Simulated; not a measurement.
# DyC2Ni, r2SCAN: a self-consistent calculation at fixed positions

Program: an electronic-structure code (development build), plane waves with its own PAW datasets. The cell is strained, with displaced atoms. It was generated, and needn't be a real material.

## Input

Lengths are in Å, energies in eV and positions fractional. Keys for the starting density, mixing and convergence are left out.

```yaml
crystal:
  lattice:
    - [-3.56287, -0.071926, 0.101624]
    - [-0.131549, -2.375955, 3.003567]
    - [-0.040629, 2.226554, 2.892099]
  atoms:
    - { symbol: Dy, position: [0.98661, 0.994608, 0.973921], spin: 5.0 }
    - { symbol: C, position: [0.498535, 0.150408, 0.457973] }
    - { symbol: C, position: [0.504739, 0.441414, 0.134172] }
    - { symbol: Ni, position: [0.502053, 0.645472, 0.632434], spin: 2.0 }
kpoints:
  mp_grid: { grid: [5, 5, 5], shift: [0.5, 0.0, 0.5] }
magnetization:
  spin_polarized: true
scf:
  occupations: { method: fermi_dirac }
hamiltonian:
  pseudopotentials: { kind: paw }
  xc: r2scan
basis:
  ecutwfc: 500
```

## Result

- Free energy: -16967.9346 eV per cell, -4241.9837 eV per atom (its zero depends on the PAW datasets)
- Energy extrapolated to zero smearing: -16967.8978 eV per cell
- Valence electrons: 46
- k-points at the start of the run: 63
- Spin: collinear
- Total spin moment of the cell: about 4.9 μB

Electrons near each atom are the smooth valence density's integral over a sphere (radii in Å: Dy 1.40, C 1.06, Ni 1.38). The spheres may overlap, only waves up to 11 Å⁻¹ are summed, and the values aren't ionic charges. The spin moments are the program's own, from other spheres that don't overlap.

| Atom | Electrons | Spin moment, μB |
|---|---|---|
| Dy 1 | 17.93 | 4.78 |
| C 2 | 4.19 | -0.01 |
| C 3 | 4.22 | -0.01 |
| Ni 4 | 18.59 | 0.03 |

Long-wave Fourier components of the smooth valence density, as its integral over the cell times exp(-iG·r), in electrons:

| h k l | d, Å | Re | Im |
|---|---|---|---|
| 0 1 0 | 3.709 | 4.32 | 9.02 |
| 1 0 0 | 3.557 | -6.10 | 1.44 |
| 0 0 1 | 3.541 | 3.15 | 10.4 |
| 0 1 1 | 2.942 | 5.85 | -8.40 |
| 1 1 0 | 2.656 | 19.7 | -6.57 |
| 1 0 1 | 2.515 | 19.3 | -4.65 |
| 1 0 -1 | 2.503 | 19.7 | 6.36 |
| 1 -1 0 | 2.486 | 19.0 | 7.97 |
| 1 1 1 | 2.332 | 14.8 | 12.5 |
| 0 1 -1 | 2.298 | 20.3 | -2.24 |
| 1 -1 -1 | 2.207 | 13.9 | -10.7 |
| 1 1 -1 | 1.964 | -0.96 | 0.56 |
| 1 -1 1 | 1.898 | -1.39 | 1.00 |
| 0 2 0 | 1.854 | 5.62 | -9.22 |

This state isn't known to be the ground state. An open f shell has many self-consistent states, and a run often ends in a higher one.
